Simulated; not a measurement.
# Co2O6BaNb, r2SCAN: a self-consistent calculation at fixed positions

Program: an electronic-structure code (development build), plane waves with its own PAW datasets. The cell is a crystal's, with a point defect. It was generated, and needn't be a real material.

## Input

Lengths are in Å, energies in eV and positions fractional. Keys for the starting density, mixing and convergence are left out.

```yaml
crystal:
  lattice:
    - [3.766772, -0.008885, -0.001346]
    - [-0.008885, 3.777446, 0.004495]
    - [-0.002628, 0.008777, 7.325972]
  atoms:
    - { symbol: Co, position: [0.509314, 0.523313, 0.257602], spin: 3.0 }
    - { symbol: Co, position: [0.472692, 0.493411, 0.743348], spin: 3.0 }
    - { symbol: O, position: [0.48054, 0.981955, 0.223407] }
    - { symbol: O, position: [0.009951, 0.487453, 0.217257] }
    - { symbol: O, position: [0.496627, 0.016335, 0.766131] }
    - { symbol: O, position: [0.037184, 0.481783, 0.779676] }
    - { symbol: Ba, position: [0.979294, 0.996431, 0.978106] }
    - { symbol: Nb, position: [0.994916, 0.983972, 0.490306], spin: 1.0 }
    - { symbol: O, position: [0.488166, 0.495983, 0.979901] }
    - { symbol: O, position: [0.490611, 0.470509, 0.488288] }
kpoints:
  mp_grid: { grid: [5, 5, 3], shift: [0.0, 0.0, 0.0] }
magnetization:
  spin_polarized: true
scf:
  occupations: { method: fermi_dirac }
hamiltonian:
  pseudopotentials: { kind: paw }
  xc: r2scan
total_charge: 1
basis:
  ecutwfc: 500
```

## Result

- Free energy: -24210.9641 eV per cell, -2421.0964 eV per atom (its zero depends on the PAW datasets)
- Energy extrapolated to zero smearing: -24210.8723 eV per cell
- Valence electrons: 92
- k-points at the start of the run: 38
- Spin: collinear
- Total spin moment of the cell: about 1.9 μB

Electrons near each atom are the smooth valence density's integral over a sphere (radii in Å: Co 1.39, O 0.95, Ba 1.40, Nb 1.40). The spheres may overlap, only waves up to 11 Å⁻¹ are summed, and the values aren't ionic charges. The spin moments are the program's own, from other spheres that don't overlap.

| Atom | Electrons | Spin moment, μB |
|---|---|---|
| Co 1 | 18.26 | 1.23 |
| Co 2 | 18.71 | 1.24 |
| O 3 | 5.66 | 0.12 |
| O 4 | 5.63 | 0.08 |
| O 5 | 5.70 | 0.04 |
| O 6 | 5.78 | 0.12 |
| Ba 7 | 7.65 | 0.05 |
| Nb 8 | 10.52 | -1.25 |
| O 9 | 5.71 | 0.22 |
| O 10 | 5.74 | 0.11 |

Long-wave Fourier components of the smooth valence density, as its integral over the cell times exp(-iG·r), in electrons:

| h k l | d, Å | Re | Im |
|---|---|---|---|
| 0 0 1 | 7.326 | -0.66 | 0.80 |
| 0 1 0 | 3.777 | -23.9 | 0.41 |
| 1 0 0 | 3.767 | -24.0 | -3.48 |
| 0 0 2 | 3.663 | -23.3 | 3.62 |
| 0 1 1 | 3.361 | 1.06 | -0.26 |
| 0 1 -1 | 3.354 | -6.17 | 0.09 |
| 1 0 -1 | 3.351 | -4.67 | 0.09 |
| 1 0 1 | 3.349 | 1.88 | -0.21 |
| 1 -1 0 | 2.674 | 23.6 | 3.57 |
| 1 1 0 | 2.661 | 22.9 | 2.44 |
| 0 1 2 | 2.633 | 22.9 | -1.46 |
| 1 0 -2 | 2.627 | 23.5 | 3.01 |
| 0 1 -2 | 2.627 | 22.6 | -0.02 |
| 1 0 2 | 2.625 | 23.1 | 2.87 |

This state isn't known to be the ground state.
